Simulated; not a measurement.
# Cr4Sr2O6, PBE +U: a self-consistent calculation at fixed positions

Program: an electronic-structure code (development build), plane waves with its own PAW datasets. The cell is a known structure type with other elements put in, at an estimated volume. It was generated, and needn't be a real material.

## Input

Lengths are in Å, energies in eV and positions fractional. Keys for the starting density, mixing and convergence are left out.

```yaml
crystal:
  lattice:
    - [10.69943796, 0.0, 0.0]
    - [0.0, 3.9116298, 0.0]
    - [0.0, 0.0, 3.3030913]
  atoms:
    - { symbol: Cr, position: [0.072, 0.75, 0.72] }
    - { symbol: Cr, position: [0.428, 0.75, 0.72] }
    - { symbol: Cr, position: [0.572, 0.25, 0.28] }
    - { symbol: Cr, position: [0.928, 0.25, 0.28] }
    - { symbol: Sr, position: [0.25, 0.25, 0.245] }
    - { symbol: Sr, position: [0.75, 0.75, 0.755] }
    - { symbol: O, position: [0.064, 0.25, 0.753] }
    - { symbol: O, position: [0.436, 0.25, 0.753] }
    - { symbol: O, position: [0.564, 0.75, 0.247] }
    - { symbol: O, position: [0.936, 0.75, 0.247] }
    - { symbol: O, position: [0.25, 0.75, 0.387] }
    - { symbol: O, position: [0.75, 0.25, 0.613] }
kpoints:
  mp_grid: { grid: [2, 5, 5], shift: [0.5, 0.0, 0.0] }
magnetization:
  spin_polarized: true
scf:
  occupations: { method: fermi_dirac }
hamiltonian:
  pseudopotentials: { kind: paw }
  xc: pbe
  hubbard:
    projectors: all-electron-ortho-atomic
    sites: [{ species: Cr, l: d, u_eff: 5.49 }]
basis:
  ecutwfc: 420
```

## Result

- Free energy: -23996.8915 eV per cell, -1999.7410 eV per atom (its zero depends on the PAW datasets)
- Energy extrapolated to zero smearing: -23996.8915 eV per cell
- Valence electrons: 112
- k-points at the start of the run: 25 (the crystal's symmetry wasn't imposed)
- Spin: collinear
- Total spin moment of the cell: about 0.0 μB

Electrons near each atom are the smooth valence density's integral over a sphere (radii in Å: Cr 1.40, Sr 1.40, O 0.95). The spheres may overlap, only waves up to 11 Å⁻¹ are summed, and the values aren't ionic charges. The spin moments are the program's own, from other spheres that don't overlap.

| Atom | Electrons | Spin moment, μB |
|---|---|---|
| Cr 1 | 13.59 | -2.99 |
| Cr 2 | 13.59 | -2.99 |
| Cr 3 | 13.59 | 2.99 |
| Cr 4 | 13.59 | 2.99 |
| Sr 5 | 8.76 | -0.01 |
| Sr 6 | 8.76 | 0.01 |
| O 7 | 5.81 | 0.00 |
| O 8 | 5.81 | 0.00 |
| O 9 | 5.81 | 0.00 |
| O 10 | 5.81 | 0.00 |
| O 11 | 5.84 | 0.00 |
| O 12 | 5.84 | 0.00 |

Long-wave Fourier components of the smooth valence density, as its integral over the cell times exp(-iG·r), in electrons:

| h k l | d, Å | Re | Im |
|---|---|---|---|
| 2 0 0 | 5.350 | 18.8 | 0.00 |
| 1 1 0 | 3.674 | 8.92 | 0.00 |
| 1 -1 0 | 3.674 | -8.92 | 0.00 |
| 0 0 1 | 3.303 | -14.0 | 0.00 |
| 1 0 1 | 3.156 | 7.67 | 0.00 |
| 1 0 -1 | 3.156 | -7.67 | 0.00 |
| 2 0 1 | 2.811 | 2.34 | 0.00 |
| 2 0 -1 | 2.811 | 2.34 | 0.00 |
| 4 0 0 | 2.675 | 7.79 | 0.00 |
| 3 1 0 | 2.635 | 17.7 | 0.00 |
| 3 -1 0 | 2.635 | -17.7 | 0.00 |
| 0 1 1 | 2.524 | -19.0 | 0.00 |
| 0 1 -1 | 2.524 | 19.0 | 0.00 |
| 1 1 1 | 2.456 | -8.94 | 0.00 |

This state isn't known to be the ground state.
